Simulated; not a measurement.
# Cr2Br2, HSE06: a self-consistent calculation at fixed positions

Program: an electronic-structure code (development build), plane waves with its own PAW datasets. The cell is a known structure type with other elements put in, at an estimated volume. It was generated, and needn't be a real material.

## Input

Lengths are in Å, energies in eV and positions fractional. Keys for the starting density, mixing and convergence are left out.

```yaml
crystal:
  lattice:
    - [2.13430214, 3.29851828, 0.0]
    - [2.13430214, -3.29851828, 0.0]
    - [1.36599794, 0.0, -6.65463941]
  atoms:
    - { symbol: Cr, position: [0.0, 0.0, 0.0], spin: 3.0 }
    - { symbol: Cr, position: [0.0, 0.0, 0.5], spin: -3.0 }
    - { symbol: Br, position: [0.32, 0.68, 0.75], spin: 0.0 }
    - { symbol: Br, position: [0.68, 0.32, 0.25], spin: 0.0 }
kpoints:
  mp_grid: { grid: [5, 5, 3], shift: [0, 0, 0] }
magnetization:
  spin_polarized: true
scf:
  occupations: { method: fermi_dirac }
hamiltonian:
  pseudopotentials: { kind: paw }
  xc: hse06
basis:
  ecutwfc: 420
```

## Result

- Free energy: -12325.2309 eV per cell, -3081.3077 eV per atom (its zero depends on the PAW datasets)
- Energy extrapolated to zero smearing: -12325.2306 eV per cell
- Valence electrons: 42
- k-points at the start of the run: 38
- Spin: collinear
- Total spin moment of the cell: about 0.0 μB

Electrons near each atom are the smooth valence density's integral over a sphere (radii in Å: Cr 1.40, Br 1.40). The spheres may overlap, only waves up to 11 Å⁻¹ are summed, and the values aren't ionic charges. The spin moments are the program's own, from other spheres that don't overlap.

| Atom | Electrons | Spin moment, μB |
|---|---|---|
| Cr 1 | 12.97 | 4.22 |
| Cr 2 | 12.97 | -4.22 |
| Br 3 | 6.18 | 0.00 |
| Br 4 | 6.18 | 0.00 |

Long-wave Fourier components of the smooth valence density, as its integral over the cell times exp(-iG·r), in electrons:

| h k l | d, Å | Re | Im |
|---|---|---|---|
| 0 1 0 | 3.532 | 17.7 | 0.00 |
| 1 0 0 | 3.532 | 17.7 | 0.00 |
| 0 1 1 | 3.365 | -6.26 | 0.00 |
| 1 0 1 | 3.365 | 6.26 | 0.00 |
| 0 0 2 | 3.327 | 13.4 | 0.00 |
| 1 -1 0 | 3.299 | 15.8 | 0.00 |
| 1 -1 1 | 2.955 | -4.27 | 0.00 |
| 1 -1 -1 | 2.955 | 4.27 | 0.00 |
| 0 1 -1 | 2.921 | 4.91 | 0.00 |
| 1 0 -1 | 2.921 | -4.91 | 0.00 |
| 0 1 2 | 2.658 | 19.5 | 0.00 |
| 1 0 2 | 2.658 | 19.5 | 0.00 |
| 1 -1 2 | 2.342 | 17.9 | 0.00 |
| 1 -1 -2 | 2.342 | 17.9 | 0.00 |

This state isn't known to be the ground state.
